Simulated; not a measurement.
# Si2Hf, a composed functional: a self-consistent calculation at fixed positions

Program: an electronic-structure code (development build), plane waves with its own PAW datasets. The cell is a known structure type with other elements put in, at an estimated volume. It was generated, and needn't be a real material.

## Input

Lengths are in Å, energies in eV and positions fractional. Keys for the starting density, mixing and convergence are left out.

```yaml
crystal:
  lattice:
    - [3.963702, 0.0, 0.0]
    - [-1.981851, 3.432669, 0.0]
    - [0.0, 0.0, 3.748182]
  atoms:
    - { symbol: Si, position: [0.3333, 0.6667, 0.5] }
    - { symbol: Si, position: [0.6666, 0.3333, 0.5] }
    - { symbol: Hf, position: [0.0, 0.0, 0.0] }
kpoints:
  mp_grid: { grid: [5, 5, 5], shift: [0.0, 0.0, 0.5] }
magnetization:
  spin_polarized: false
scf:
  occupations: { method: methfessel_paxton, width: 0.1132 }
  lower_state_search: "off"
hamiltonian:
  pseudopotentials: { kind: paw }
  xc: { exchange: { rpbe: 0.29, pbe: 0.71 }, correlation: pbe }
basis:
  ecutwfc: 420
```

## Result

- Free energy: -16998.5791 eV per cell, -5666.1930 eV per atom (its zero depends on the PAW datasets)
- Energy extrapolated to zero smearing: -16998.5764 eV per cell
- Valence electrons: 34
- k-points at the start of the run: 27
- Spin: not polarised

Electrons near each atom are the smooth valence density's integral over a sphere (radii in Å: Si 1.40, Hf 1.40). The spheres may overlap, only waves up to 11 Å⁻¹ are summed, and the values aren't ionic charges.

| Atom | Electrons |
|---|---|
| Si 1 | 3.82 |
| Si 2 | 3.82 |
| Hf 3 | 23.89 |

Long-wave Fourier components of the smooth valence density, as its integral over the cell times exp(-iG·r), in electrons:

| h k l | d, Å | Re | Im |
|---|---|---|---|
| 0 0 1 | 3.748 | 16.1 | 0.00 |
| 0 1 0 | 3.433 | 17.3 | 0.00 |
| 1 0 0 | 3.433 | 17.3 | 0.00 |
| 1 -1 0 | 3.433 | 17.3 | 0.00 |
| 0 1 1 | 2.531 | 15.8 | 0.00 |
| 0 1 -1 | 2.531 | 15.8 | 0.00 |
| 1 0 1 | 2.531 | 15.8 | 0.00 |
| 1 0 -1 | 2.531 | 15.8 | 0.00 |
| 1 -1 1 | 2.531 | 15.8 | 0.00 |
| 1 -1 -1 | 2.531 | 15.8 | 0.00 |
| 1 1 0 | 1.982 | 12.0 | 0.00 |
| 1 -2 0 | 1.982 | 12.0 | 0.00 |
| 2 -1 0 | 1.982 | 12.0 | 0.00 |
| 0 0 2 | 1.874 | 11.1 | 0.00 |

This state isn't known to be the ground state.
